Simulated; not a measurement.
# MnPd, r2SCAN: a self-consistent calculation at fixed positions

Program: an electronic-structure code (development build), plane waves with its own PAW datasets. The system is an isolated atom, molecule or cluster in a periodic box.

## Input

Lengths are in Å, energies in eV and positions fractional. Keys for the starting density, mixing and convergence are left out.

```yaml
crystal:
  lattice:
    - [12.930743, 0.0, 0.0]
    - [0.0, 13.471782, 0.0]
    - [0.0, 0.0, 11.421365]
  atoms:
    - { symbol: Mn, position: [0.595628464, 0.383514669, 0.448238621], spin: 5.0 }
    - { symbol: Pd, position: [0.404371536, 0.616485331, 0.551761379], spin: 2.0 }
kpoints:
  mp_grid: { grid: [1, 1, 1], shift: [0.0, 0.0, 0.0] }
magnetization:
  spin_polarized: true
scf:
  occupations: { method: fermi_dirac, width: 0.0944 }
hamiltonian:
  pseudopotentials: { kind: paw }
  xc: r2scan
basis:
  ecutwfc: 500
```

## Result

- Free energy: -10882.6486 eV per cell, -5441.3243 eV per atom (its zero depends on the PAW datasets)
- Energy extrapolated to zero smearing: -10882.6362 eV per cell
- Valence electrons: 33
- k-points at the start of the run: 1
- Spin: collinear
- Total spin moment of the cell: about 5.0 μB

Electrons near each atom are the smooth valence density's integral over a sphere (radii in Å: Mn 1.40, Pd 1.40). The spheres may overlap, only waves up to 11 Å⁻¹ are summed, and the values aren't ionic charges. The spin moments are the program's own, from other spheres that don't overlap.

| Atom | Electrons | Spin moment, μB |
|---|---|---|
| Mn 1 | 13.50 | 5.12 |
| Pd 2 | 17.01 | -0.04 |

Long-wave Fourier components of the smooth valence density, as its integral over the cell times exp(-iG·r), in electrons:

| h k l | d, Å | Re | Im |
|---|---|---|---|
| 0 1 0 | 13.472 | -24.0 | 2.04 |
| 1 0 0 | 12.931 | -26.5 | -1.73 |
| 0 0 1 | 11.421 | -30.2 | 0.97 |
| 1 1 0 | 9.329 | 31.1 | -0.39 |
| 1 -1 0 | 9.329 | 7.47 | 2.93 |
| 0 1 1 | 8.712 | 15.3 | -2.60 |
| 0 1 -1 | 8.712 | 28.6 | -1.18 |
| 1 0 1 | 8.560 | 29.9 | 0.81 |
| 1 0 -1 | 8.560 | 18.7 | 2.38 |
| 1 1 1 | 7.225 | -27.3 | 1.28 |
| 1 1 -1 | 7.225 | -29.8 | -0.56 |
| 1 -1 1 | 7.225 | -16.3 | -2.47 |
| 1 -1 -1 | 7.225 | 2.56 | -2.93 |
| 0 2 0 | 6.736 | 3.27 | -2.88 |

This state isn't known to be the ground state.
